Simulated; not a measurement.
# OSe2Ru2, PBE with spin-orbit coupling: a self-consistent calculation at fixed positions

Program: an electronic-structure code (development build), plane waves with its own PAW datasets. The cell is a known structure type with other elements put in, at an estimated volume. It was generated, and needn't be a real material.

## Input

Lengths are in Å, energies in eV and positions fractional. Keys for the starting density, mixing and convergence are left out.

```yaml
crystal:
  lattice:
    - [0.0, 3.668898, 0.0]
    - [3.668898, 0.0, 0.0]
    - [1.834449, 1.834449, -6.435031]
  atoms:
    - { symbol: O, position: [0.0, 0.0, 0.0] }
    - { symbol: Se, position: [0.3537, 0.3537, 0.2926] }
    - { symbol: Se, position: [0.6463, 0.6463, 0.7074] }
    - { symbol: Ru, position: [0.75, 0.25, 0.5], spin: 2, spin_axis: [0.26439, 0.26439, -0.92746] }
    - { symbol: Ru, position: [0.25, 0.75, 0.5], spin: 2, spin_axis: [0.26439, 0.26439, -0.92746] }
kpoints:
  mp_grid: { grid: [5, 5, 3], shift: [0.5, 0.5, 0.0] }
magnetization:
  noncollinear: true
  spin_orbit: true
scf:
  occupations: { method: fermi_dirac, width: 0.0798 }
hamiltonian:
  pseudopotentials: { kind: paw_fr }
  xc: pbe
basis:
  ecutwfc: 420
```

## Result

- Free energy: -23260.8465 eV per cell, -4652.1693 eV per atom (its zero depends on the PAW datasets)
- Energy extrapolated to zero smearing: -23260.8068 eV per cell
- Valence electrons: 70
- k-points at the start of the run: 24
- Spin: spinor wavefunctions
- Total spin moment of the cell: about (0.4, 0.4, -1.3) μB

Electrons near each atom are the smooth valence density's integral over a sphere (radii in Å: O 0.95, Se 1.40, Ru 1.40). The spheres may overlap, only waves up to 11 Å⁻¹ are summed, and the values aren't ionic charges. The spin moments are the program's own, under a smooth weight round each atom that overlaps its neighbours', so an atom can show some of a neighbour's spin and they needn't add up to the total.

| Atom | Electrons | Spin moment (x, y, z), μB |
|---|---|---|
| O 1 | 5.20 | 0.33, 0.33, -1.14 |
| Se 2 | 15.83 | 0.00, 0.00, -0.01 |
| Se 3 | 15.83 | 0.00, 0.00, -0.01 |
| Ru 4 | 16.11 | 0.00, 0.00, -0.01 |
| Ru 5 | 16.11 | 0.00, 0.00, -0.01 |

Long-wave Fourier components of the smooth valence density, as its integral over the cell times exp(-iG·r), in electrons:

| h k l | d, Å | Re | Im |
|---|---|---|---|
| 0 0 1 | 6.435 | -30.2 | 0.00 |
| 0 1 0 | 3.528 | -9.58 | 0.00 |
| 0 1 1 | 3.528 | -9.62 | 0.00 |
| 1 0 0 | 3.528 | -9.58 | 0.00 |
| 1 0 1 | 3.528 | -9.62 | 0.00 |
| 0 0 2 | 3.217 | 5.89 | 0.00 |
| 0 1 2 | 2.788 | 23.2 | 0.00 |
| 0 1 -1 | 2.788 | 23.4 | 0.00 |
| 1 0 2 | 2.788 | 23.2 | 0.00 |
| 1 0 -1 | 2.788 | 23.4 | 0.00 |
| 1 1 1 | 2.594 | 6.69 | 0.00 |
| 1 -1 0 | 2.594 | 6.67 | 0.00 |
| 1 1 0 | 2.406 | 14.0 | 0.00 |
| 1 1 2 | 2.406 | 13.9 | 0.00 |

This state isn't known to be the ground state.
